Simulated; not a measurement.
# Si2ErCu2, r2SCAN: a self-consistent calculation at fixed positions

Program: an electronic-structure code (development build), plane waves with its own PAW datasets. The cell is a known structure type with other elements put in, at an estimated volume. It was generated, and needn't be a real material.

## Input

Lengths are in Å, energies in eV and positions fractional. Keys for the starting density, mixing and convergence are left out.

```yaml
crystal:
  lattice:
    - [0.0, 4.007042, 0.0]
    - [4.007042, 0.0, 0.0]
    - [2.003521, 2.003521, -4.959211]
  atoms:
    - { symbol: Si, position: [0.384, 0.384, 0.232] }
    - { symbol: Si, position: [0.616, 0.616, 0.768] }
    - { symbol: Er, position: [0.0, 0.0, 0.0] }
    - { symbol: Cu, position: [0.75, 0.25, 0.5] }
    - { symbol: Cu, position: [0.25, 0.75, 0.5] }
kpoints:
  mp_grid: { grid: [5, 5, 4], shift: [0.5, 0.5, 0.5] }
magnetization:
  spin_polarized: false
scf:
  occupations: { method: fermi_dirac }
  lower_state_search: standard
hamiltonian:
  pseudopotentials: { kind: paw }
  xc: r2scan
basis:
  ecutwfc: 500
```

## Result

- Free energy: -26640.1514 eV per cell, -5328.0303 eV per atom (its zero depends on the PAW datasets)
- Energy extrapolated to zero smearing: -26639.9590 eV per cell
- Valence electrons: 68
- k-points at the start of the run: 30
- Spin: not polarised

Electrons near each atom are the smooth valence density's integral over a sphere (radii in Å: Si 1.40, Er 1.40, Cu 1.40). The spheres may overlap, only waves up to 11 Å⁻¹ are summed, and the values aren't ionic charges.

| Atom | Electrons |
|---|---|
| Si 1 | 3.62 |
| Si 2 | 3.62 |
| Er 3 | 19.98 |
| Cu 4 | 18.73 |
| Cu 5 | 18.73 |

Long-wave Fourier components of the smooth valence density, as its integral over the cell times exp(-iG·r), in electrons:

| h k l | d, Å | Re | Im |
|---|---|---|---|
| 0 0 1 | 4.959 | -15.2 | 0.00 |
| 0 1 0 | 3.715 | 13.7 | 0.00 |
| 0 1 1 | 3.715 | 13.7 | 0.00 |
| 1 0 0 | 3.715 | 13.7 | 0.00 |
| 1 0 1 | 3.715 | 13.7 | 0.00 |
| 1 1 1 | 2.833 | -12.7 | 0.00 |
| 1 -1 0 | 2.833 | -12.7 | 0.00 |
| 0 1 2 | 2.550 | 13.6 | 0.00 |
| 0 1 -1 | 2.550 | 13.6 | 0.00 |
| 1 0 2 | 2.550 | 13.6 | 0.00 |
| 1 0 -1 | 2.550 | 13.6 | 0.00 |
| 0 0 2 | 2.480 | 37.9 | 0.00 |
| 1 1 0 | 2.460 | 38.9 | 0.00 |
| 1 1 2 | 2.460 | 38.9 | 0.00 |

This state isn't known to be the ground state.
